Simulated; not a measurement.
# O9P3KNi, a composed functional: a self-consistent calculation at fixed positions

Program: an electronic-structure code (development build), plane waves with its own PAW datasets. The cell is a slab in vacuum. It was generated, and needn't be a real material.

## Input

Lengths are in Å, energies in eV and positions fractional. Keys for the starting density, mixing and convergence are left out.

```yaml
crystal:
  lattice:
    - [6.349321, 0.0, 0.0]
    - [-1.893412, -6.057224, 0.0]
    - [0.0, 0.0, 21.22493403]
  atoms:
    - { symbol: O, position: [0.82558, 0.553154, 0.42290401] }
    - { symbol: O, position: [0.573281, 0.893847, 0.40894078] }
    - { symbol: O, position: [0.570519, 0.531362, 0.59952761] }
    - { symbol: P, position: [0.965581, 0.419627, 0.40921485] }
    - { symbol: P, position: [0.360834, 0.776897, 0.44320646] }
    - { symbol: P, position: [0.589467, 0.710236, 0.55803636] }
    - { symbol: O, position: [0.542874, 0.914904, 0.59489934] }
    - { symbol: O, position: [0.23511, 0.583365, 0.40047239] }
    - { symbol: O, position: [0.405144, 0.656451, 0.50105469] }
    - { symbol: K, position: [0.19467, 0.175388, 0.56220045] }
    - { symbol: O, position: [0.980148, 0.253834, 0.45140475] }
    - { symbol: O, position: [0.238562, 0.936368, 0.45862003] }
    - { symbol: O, position: [0.81932, 0.832066, 0.52778665] }
    - { symbol: Ni, position: [0.907842, 0.889178, 0.43517768] }
kpoints:
  mp_grid: { grid: [3, 3, 1], shift: [0.0, 0.0, 0.0] }
magnetization:
  spin_polarized: false
scf:
  occupations: { method: fermi_dirac }
  lower_state_search: "off"
hamiltonian:
  pseudopotentials: { kind: paw }
  xc:
    exchange: { pbe: { weight: 1.0, kappa: 0.824, mu: 0.1272 } }
    correlation: pbe
efield:
  axis: 3
  dipole_correction: true
basis:
  ecutwfc: 420
```

## Result

- Free energy: -14568.0808 eV per cell, -1040.5772 eV per atom (its zero depends on the PAW datasets)
- Energy extrapolated to zero smearing: -14567.9064 eV per cell
- Valence electrons: 96
- k-points at the start of the run: 5
- Spin: not polarised

Electrons near each atom are the smooth valence density's integral over a sphere (radii in Å: O 0.95, P 1.39, K 1.40, Ni 1.38). The spheres may overlap, only waves up to 11 Å⁻¹ are summed, and the values aren't ionic charges.

| Atom | Electrons |
|---|---|
| O 1 | 5.90 |
| O 2 | 5.82 |
| O 3 | 5.92 |
| P 4 | 8.82 |
| P 5 | 10.25 |
| P 6 | 9.44 |
| O 7 | 5.63 |
| O 8 | 5.95 |
| O 9 | 6.06 |
| K 10 | 7.80 |
| O 11 | 5.95 |
| O 12 | 5.89 |
| O 13 | 5.76 |
| Ni 14 | 17.24 |

Long-wave Fourier components of the smooth valence density, as the integral over the cell of the density times exp(-iG·r), in electrons:

| h k l | d, Å | Re | Im |
|---|---|---|---|
| 0 0 1 | 21.225 | -86.0 | -11.1 |
| 0 0 2 | 10.613 | 59.5 | 19.7 |
| 0 0 3 | 7.075 | -25.3 | -23.8 |
| 1 0 0 | 6.060 | 5.29 | 5.04 |
| 0 1 0 | 6.057 | 10.9 | 27.5 |
| 1 0 1 | 5.827 | -4.95 | -16.9 |
| 1 0 -1 | 5.827 | -6.84 | 8.63 |
| 0 1 1 | 5.825 | -5.17 | -25.9 |
| 0 1 -1 | 5.825 | -16.7 | -23.8 |
| 0 0 4 | 5.306 | -6.35 | 23.2 |
| 1 0 2 | 5.263 | 4.91 | 23.5 |
| 1 0 -2 | 5.263 | 9.41 | -20.0 |
| 0 1 2 | 5.261 | 0.49 | 20.2 |
| 0 1 -2 | 5.261 | 20.8 | 15.2 |

This state isn't known to be the ground state. Spin polarisation was switched off, and a magnetic state may lie much lower.
